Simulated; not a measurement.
# O4Rb2Sm2, r2SCAN +U: a self-consistent calculation at fixed positions

Program: an electronic-structure code (development build), plane waves with its own PAW datasets. The cell matches entry 1534330 of the Crystallography Open Database, at 1.001 times its volume per atom.

## Input

Lengths are in Å, energies in eV and positions fractional. Keys for the starting density, mixing and convergence are left out.

```yaml
crystal:
  lattice:
    - [0.0, 6.229334, 0.0]
    - [3.596508, 0.0, 0.0]
    - [0.0, -2.076441, 6.519405]
  atoms:
    - { symbol: O, position: [0.22, 0.0, 0.66] }
    - { symbol: O, position: [0.72, 0.5, 0.66] }
    - { symbol: O, position: [0.28, 0.5, 0.34] }
    - { symbol: O, position: [0.78, 0.0, 0.34] }
    - { symbol: Rb, position: [0.0, 0.0, 0.0] }
    - { symbol: Rb, position: [0.5, 0.5, 0.0] }
    - { symbol: Sm, position: [0.0, 0.5, 0.5] }
    - { symbol: Sm, position: [0.5, 0.0, 0.5] }
kpoints:
  mp_grid: { grid: [3, 5, 3], shift: [0.5, 0.0, 0.0] }
magnetization:
  spin_polarized: true
scf:
  occupations: { method: gaussian, width: 0.1148 }
hamiltonian:
  pseudopotentials: { kind: paw }
  xc: r2scan
  hubbard:
    projectors: all-electron-ortho-atomic
    sites:
      - { species: Sm, l: f, u_eff: 3.89 }
      - { species: O, l: p, u_eff: 0.0 }
    v: [{ species: [Sm, O], l: [f, p], v: 1.04, r_cut: 2.788 }]
basis:
  ecutwfc: 500
```

## Result

- Free energy: -25357.1511 eV per cell, -3169.6439 eV per atom (its zero depends on the PAW datasets)
- Energy extrapolated to zero smearing: -25357.1511 eV per cell
- Valence electrons: 74
- k-points at the start of the run: 23 (the crystal's symmetry wasn't imposed)
- Spin: collinear
- Total spin moment of the cell: about -10.0 μB

Electrons near each atom are the smooth valence density's integral over a sphere (radii in Å: O 0.95, Rb 1.40, Sm 1.40). The spheres may overlap, only waves up to 11 Å⁻¹ are summed, and the values aren't ionic charges. The spin moments are the program's own, from other spheres that don't overlap.

| Atom | Electrons | Spin moment, μB |
|---|---|---|
| O 1 | 5.70 | 0.05 |
| O 2 | 5.70 | 0.05 |
| O 3 | 5.70 | 0.05 |
| O 4 | 5.70 | 0.05 |
| Rb 5 | 7.49 | 0.00 |
| Rb 6 | 7.49 | 0.00 |
| Sm 7 | 13.79 | -4.92 |
| Sm 8 | 13.79 | -4.92 |

Long-wave Fourier components of the smooth valence density, as the integral over the cell of the density times exp(-iG·r), in electrons:

| h k l | d, Å | Re | Im |
|---|---|---|---|
| 0 0 1 | 6.519 | -25.1 | 0.00 |
| 0 0 2 | 3.260 | 19.4 | 0.00 |
| 0 1 1 | 3.149 | 0.02 | 0.00 |
| 0 1 -1 | 3.149 | -0.02 | 0.00 |
| 1 1 0 | 3.076 | -5.50 | 0.00 |
| 1 -1 0 | 3.076 | -5.50 | 0.00 |
| 2 0 -1 | 3.076 | -5.50 | 0.00 |
| 2 0 0 | 2.968 | 8.26 | 0.00 |
| 1 1 -1 | 2.968 | 8.26 | 0.00 |
| 1 -1 -1 | 2.968 | 8.26 | 0.00 |
| 1 1 1 | 2.627 | 34.3 | 0.00 |
| 1 -1 1 | 2.627 | 34.3 | 0.00 |
| 2 0 -2 | 2.627 | 34.3 | 0.00 |
| 2 0 1 | 2.437 | 4.65 | 0.00 |

This state isn't known to be the ground state. An open f shell has many self-consistent states, and a run often ends in a higher one.
